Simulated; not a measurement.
# SnMgO, PBE: a self-consistent calculation at fixed positions

Program: an electronic-structure code (development build), plane waves with its own PAW datasets. The cell is a known structure type with other elements put in, then strained and with its atoms displaced. It was generated, and needn't be a real material.

## Input

Lengths are in Å, energies in eV and positions fractional. Keys for the starting density, mixing and convergence are left out.

```yaml
crystal:
  lattice:
    - [-0.00315, 2.978846, 2.982338]
    - [2.990589, -0.004605, 2.983793]
    - [2.983355, 2.973067, 0.00263]
  atoms:
    - { symbol: Sn, position: [0.003013, 0.006197, 0.988187] }
    - { symbol: Mg, position: [0.256055, 0.261621, 0.247684] }
    - { symbol: O, position: [0.484849, 0.50186, 0.515237] }
kpoints:
  mp_grid: { grid: [5, 5, 5], shift: [0.5, 0.5, 0.0] }
magnetization:
  spin_polarized: false
scf:
  occupations: { method: fermi_dirac }
  lower_state_search: "off"
hamiltonian:
  pseudopotentials: { kind: paw }
  xc: pbe
basis:
  ecutwfc: 420
```

## Result

- Free energy: -8512.3712 eV per cell, -2837.4571 eV per atom (its zero depends on the PAW datasets)
- Energy extrapolated to zero smearing: -8512.3423 eV per cell
- Valence electrons: 30
- k-points at the start of the run: 63
- Spin: not polarised

Electrons near each atom are the smooth valence density's integral over a sphere (radii in Å: Sn 1.40, Mg 1.40, O 0.95). The spheres may overlap, only waves up to 11 Å⁻¹ are summed, and the values aren't ionic charges.

| Atom | Electrons |
|---|---|
| Sn 1 | 12.32 |
| Mg 2 | 9.25 |
| O 3 | 5.39 |

Long-wave Fourier components of the smooth valence density, as its integral over the cell times exp(-iG·r), in electrons:

| h k l | d, Å | Re | Im |
|---|---|---|---|
| 0 1 0 | 3.449 | 3.67 | -7.77 |
| 1 0 0 | 3.447 | 3.96 | -8.11 |
| 1 1 1 | 3.442 | 4.95 | 7.67 |
| 0 0 1 | 3.438 | 4.30 | -6.36 |
| 0 1 1 | 2.989 | 5.45 | 0.22 |
| 1 1 0 | 2.982 | 5.47 | 0.70 |
| 1 0 1 | 2.978 | 5.44 | 0.61 |
| 1 -1 0 | 2.113 | 14.7 | 0.66 |
| 1 2 1 | 2.112 | 14.6 | -1.20 |
| 1 0 -1 | 2.109 | 14.6 | -0.23 |
| 2 1 1 | 2.108 | 14.6 | -0.55 |
| 0 1 -1 | 2.107 | 14.6 | -0.88 |
| 1 1 2 | 2.106 | 14.6 | -0.32 |
| 0 2 1 | 1.804 | 2.74 | 5.57 |

This state isn't known to be the ground state.
